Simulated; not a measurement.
# Sr8V8O24, PBEsol: a self-consistent calculation at fixed positions

Program: an electronic-structure code (development build), plane waves with its own PAW datasets. The cell is a slab in vacuum. It was generated, and needn't be a real material.

## Input

Lengths are in Å, energies in eV and positions fractional. Keys for the starting density, mixing and convergence are left out.

```yaml
crystal:
  lattice:
    - [3.873205, 0.0, 0.0]
    - [-0.006134, 3.869818, 0.0]
    - [0.0, 0.0, 45.91734252]
  atoms:
    - { symbol: Sr, position: [0.498214, 0.465281, 0.22460063] }
    - { symbol: Sr, position: [0.483562, 0.523383, 0.30876538] }
    - { symbol: Sr, position: [0.539369, 0.476593, 0.39061564] }
    - { symbol: Sr, position: [0.511143, 0.520777, 0.47777925] }
    - { symbol: Sr, position: [0.514334, 0.537291, 0.56327139] }
    - { symbol: Sr, position: [0.525343, 0.488178, 0.64539427] }
    - { symbol: Sr, position: [0.509324, 0.500367, 0.73248925] }
    - { symbol: Sr, position: [0.51478, 0.466395, 0.8144683] }
    - { symbol: V, position: [0.018405, 0.974265, 0.1854706] }
    - { symbol: V, position: [0.999443, 0.00022, 0.27097872] }
    - { symbol: V, position: [0.99949, 0.020512, 0.35113494] }
    - { symbol: V, position: [0.995562, 0.990533, 0.43654906] }
    - { symbol: V, position: [0.003562, 0.994342, 0.5197474] }
    - { symbol: V, position: [0.028759, 0.98843, 0.6052339] }
    - { symbol: V, position: [0.001356, 0.981068, 0.68644866] }
    - { symbol: V, position: [0.033732, 0.988183, 0.77162775] }
    - { symbol: O, position: [0.985859, 0.492306, 0.18651033] }
    - { symbol: O, position: [0.018482, 0.515849, 0.26876012] }
    - { symbol: O, position: [0.01563, 0.475002, 0.35062448] }
    - { symbol: O, position: [0.03354, 0.544394, 0.43574247] }
    - { symbol: O, position: [0.011751, 0.521722, 0.5201836] }
    - { symbol: O, position: [0.999425, 0.493757, 0.60422895] }
    - { symbol: O, position: [0.996098, 0.501077, 0.6907674] }
    - { symbol: O, position: [0.031719, 0.50755, 0.77366303] }
    - { symbol: O, position: [0.984349, 0.013632, 0.22627398] }
    - { symbol: O, position: [0.985484, 0.002451, 0.30815432] }
    - { symbol: O, position: [0.003551, 0.962453, 0.39470406] }
    - { symbol: O, position: [0.023436, 0.009068, 0.47755927] }
    - { symbol: O, position: [0.032703, 0.00059, 0.56366622] }
    - { symbol: O, position: [0.03124, 0.989472, 0.64768619] }
    - { symbol: O, position: [0.99649, 0.007255, 0.7306072] }
    - { symbol: O, position: [0.995657, 0.995906, 0.81488476] }
    - { symbol: O, position: [0.503787, 0.022015, 0.18511524] }
    - { symbol: O, position: [0.525889, 0.022171, 0.26804002] }
    - { symbol: O, position: [0.499869, 0.989818, 0.3510588] }
    - { symbol: O, position: [0.49777, 0.993199, 0.43621345] }
    - { symbol: O, position: [0.536061, 0.991588, 0.51991849] }
    - { symbol: O, position: [0.485931, 0.981422, 0.60258098] }
    - { symbol: O, position: [0.531309, 0.006323, 0.68914482] }
    - { symbol: O, position: [0.540831, 0.015668, 0.77312719] }
kpoints:
  mp_grid: { grid: [5, 5, 1], shift: [0.5, 0.5, 0.0] }
magnetization:
  spin_polarized: false
scf:
  occupations: { method: fermi_dirac }
  lower_state_search: "off"
hamiltonian:
  pseudopotentials: { kind: paw }
  xc: pbesol
efield:
  axis: 3
  dipole_correction: true
basis:
  ecutwfc: 420
```

## Result

- Free energy: -64528.5198 eV per cell, -1613.2130 eV per atom (its zero depends on the PAW datasets)
- Energy extrapolated to zero smearing: -64528.3043 eV per cell
- Valence electrons: 328
- k-points at the start of the run: 13
- Spin: not polarised

Electrons near each atom are the smooth valence density's integral over a sphere (radii in Å: Sr 1.40, V 1.40, O 0.95). The spheres may overlap, only waves up to 11 Å⁻¹ are summed, and the values aren't ionic charges.

| Atom | Electrons |
|---|---|
| Sr 1 | 8.11 |
| Sr 2 | 8.11 |
| Sr 3 | 8.08 |
| Sr 4 | 8.08 |
| Sr 5 | 8.10 |
| Sr 6 | 8.08 |
| Sr 7 | 8.08 |
| Sr 8 | 8.03 |
| V 9 | 13.08 |
| V 10 | 13.87 |
| V 11 | 13.48 |
| V 12 | 13.73 |
| V 13 | 13.46 |
| V 14 | 13.61 |
| V 15 | 13.67 |
| V 16 | 13.43 |
| O 17 | 5.65 |
| O 18 | 5.70 |
| O 19 | 5.74 |
| O 20 | 5.73 |
| O 21 | 5.70 |
| O 22 | 5.70 |
| O 23 | 5.68 |
| O 24 | 5.71 |
| O 25 | 5.67 |
| O 26 | 5.80 |
| O 27 | 5.68 |
| O 28 | 5.71 |
| O 29 | 5.69 |
| O 30 | 5.75 |
| O 31 | 5.68 |
| O 32 | 5.58 |
| O 33 | 5.64 |
| O 34 | 5.70 |
| O 35 | 5.70 |
| O 36 | 5.69 |
| O 37 | 5.71 |
| O 38 | 5.73 |
| O 39 | 5.69 |
| O 40 | 5.70 |

Long-wave Fourier components of the smooth valence density, as its integral over the cell times exp(-iG·r), in electrons:

| h k l | d, Å | Re | Im |
|---|---|---|---|
| 0 0 1 | 45.917 | -133 | -4.89 |
| 0 0 2 | 22.959 | -70.0 | -4.08 |
| 0 0 3 | 15.306 | -1.74 | 0.99 |
| 0 0 4 | 11.479 | 33.1 | 2.99 |
| 0 0 5 | 9.184 | 28.3 | 5.51 |
| 0 0 6 | 7.653 | 3.36 | 2.78 |
| 0 0 7 | 6.560 | -19.4 | -9.87 |
| 0 0 8 | 5.740 | -20.5 | -7.39 |
| 0 0 9 | 5.102 | -2.07 | 0.41 |
| 0 0 10 | 4.592 | 16.3 | 15.6 |
| 0 0 11 | 4.174 | 13.5 | 28.7 |
| 1 0 0 | 3.873 | 68.9 | -1.93 |
| 0 1 0 | 3.870 | 69.5 | 4.52 |
| 1 0 1 | 3.860 | -27.2 | -2.85 |

This state isn't known to be the ground state.
